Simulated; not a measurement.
# Be2B, PBE: a self-consistent calculation at fixed positions

Program: an electronic-structure code (development build), plane waves with its own PAW datasets. The cell is strained, with displaced atoms. It was generated, and needn't be a real material.

## Input

Lengths are in Å, energies in eV and positions fractional. Keys for the starting density, mixing and convergence are left out.

```yaml
crystal:
  lattice:
    - [-0.052198, 2.397312, 2.391836]
    - [2.274989, -0.006193, 2.34583]
    - [2.288266, 2.364583, -0.01947]
  atoms:
    - { symbol: Be, position: [0.278239, 0.216593, 0.259884] }
    - { symbol: Be, position: [0.77821, 0.725384, 0.787912] }
    - { symbol: B, position: [0.004513, 0.002392, 0.017638] }
kpoints:
  mp_grid: { grid: [6, 7, 7], shift: [0.0, 0.0, 0.0] }
magnetization:
  spin_polarized: false
scf:
  occupations: { method: fermi_dirac }
  lower_state_search: "off"
hamiltonian:
  pseudopotentials: { kind: paw }
  xc: pbe
basis:
  ecutwfc: 420
```

## Result

- Free energy: -341.1661 eV per cell, -113.7220 eV per atom (its zero depends on the PAW datasets)
- Energy extrapolated to zero smearing: -341.1545 eV per cell
- Valence electrons: 7
- k-points at the start of the run: 148
- Spin: not polarised

Electrons near each atom are the smooth valence density's integral over a sphere (radii in Å: Be 1.31, B 1.15). The spheres may overlap, only waves up to 11 Å⁻¹ are summed, and the values aren't ionic charges.

| Atom | Electrons |
|---|---|
| Be 1 | 2.34 |
| Be 2 | 2.36 |
| B 3 | 2.97 |

Long-wave Fourier components of the smooth valence density, as its integral over the cell times exp(-iG·r), in electrons:

| h k l | d, Å | Re | Im |
|---|---|---|---|
| 1 0 0 | 2.771 | 1.26 | -0.02 |
| 0 0 1 | 2.721 | 1.30 | -0.14 |
| 0 1 0 | 2.700 | 1.21 | -0.04 |
| 1 1 1 | 2.689 | 1.02 | -0.16 |
| 1 0 1 | 2.384 | 0.41 | 0.07 |
| 1 1 0 | 2.378 | 0.38 | -0.05 |
| 0 1 1 | 2.307 | 0.40 | -0.14 |
| 2 1 1 | 1.693 | 0.05 | 0.00 |
| 1 0 -1 | 1.679 | 0.10 | 0.02 |
| 0 1 -1 | 1.674 | 0.09 | -0.01 |
| 1 -1 0 | 1.671 | 0.08 | 0.03 |
| 1 1 2 | 1.644 | 0.02 | 0.00 |
| 1 2 1 | 1.633 | -0.02 | -0.02 |
| 2 1 0 | 1.448 | -0.03 | -0.01 |

This state isn't known to be the ground state.
